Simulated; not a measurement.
# SmHCu3, PBE: a self-consistent calculation at fixed positions

Program: an electronic-structure code (development build), plane waves with its own PAW datasets. The cell is a known structure type with other elements put in, at an estimated volume. It was generated, and needn't be a real material.

## Input

Lengths are in Å, energies in eV and positions fractional. Keys for the starting density, mixing and convergence are left out.

```yaml
crystal:
  lattice:
    - [4.12113962, 0.0, 0.0]
    - [0.0, 4.12113962, 0.0]
    - [0.0, 0.0, 4.12113962]
  atoms:
    - { symbol: Sm, position: [0.0, 0.0, 0.0], spin: 5.0 }
    - { symbol: H, position: [0.5, 0.5, 0.5] }
    - { symbol: Cu, position: [0.0, 0.5, 0.5], spin: 1.0 }
    - { symbol: Cu, position: [0.5, 0.0, 0.5], spin: 1.0 }
    - { symbol: Cu, position: [0.5, 0.5, 0.0], spin: 1.0 }
kpoints:
  mp_grid: { grid: [5, 5, 5], shift: [0.0, 0.0, 0.0] }
magnetization:
  spin_polarized: true
scf:
  occupations: { method: tetrahedron }
hamiltonian:
  pseudopotentials: { kind: paw }
  xc: pbe
basis:
  ecutwfc: 420
```

## Result

- Free energy: -28134.1602 eV per cell, -5626.8320 eV per atom (its zero depends on the PAW datasets)
- Valence electrons: 74
- k-points at the start of the run: 63 (the crystal's symmetry wasn't imposed)
- Spin: collinear
- Total spin moment of the cell: about 5.8 μB

Electrons near each atom are the smooth valence density's integral over a sphere (radii in Å: Sm 1.40, H 0.66, Cu 1.40). The spheres may overlap, only waves up to 11 Å⁻¹ are summed, and the values aren't ionic charges. The spin moments are the program's own, from other spheres that don't overlap.

| Atom | Electrons | Spin moment, μB |
|---|---|---|
| Sm 1 | 13.94 | 5.50 |
| H 2 | 0.53 | 0.00 |
| Cu 3 | 18.52 | 0.00 |
| Cu 4 | 18.52 | 0.00 |
| Cu 5 | 18.52 | 0.00 |

Long-wave Fourier components of the smooth valence density, as its integral over the cell times exp(-iG·r), in electrons:

| h k l | d, Å | Re | Im |
|---|---|---|---|
| 0 0 1 | 4.121 | -5.89 | 0.00 |
| 0 1 0 | 4.121 | -5.89 | 0.00 |
| 1 0 0 | 4.121 | -5.89 | 0.00 |
| 0 1 1 | 2.914 | -5.30 | 0.00 |
| 0 1 -1 | 2.914 | -5.30 | 0.00 |
| 1 0 1 | 2.914 | -5.30 | 0.00 |
| 1 0 -1 | 2.914 | -5.30 | 0.00 |
| 1 1 0 | 2.914 | -5.30 | 0.00 |
| 1 -1 0 | 2.914 | -5.30 | 0.00 |
| 1 1 1 | 2.379 | 44.7 | 0.00 |
| 1 1 -1 | 2.379 | 44.7 | 0.00 |
| 1 -1 1 | 2.379 | 44.7 | 0.00 |
| 1 -1 -1 | 2.379 | 44.7 | 0.00 |
| 0 0 2 | 2.061 | 40.6 | 0.00 |

This state isn't known to be the ground state. An open f shell has many self-consistent states, and a run often ends in a higher one.
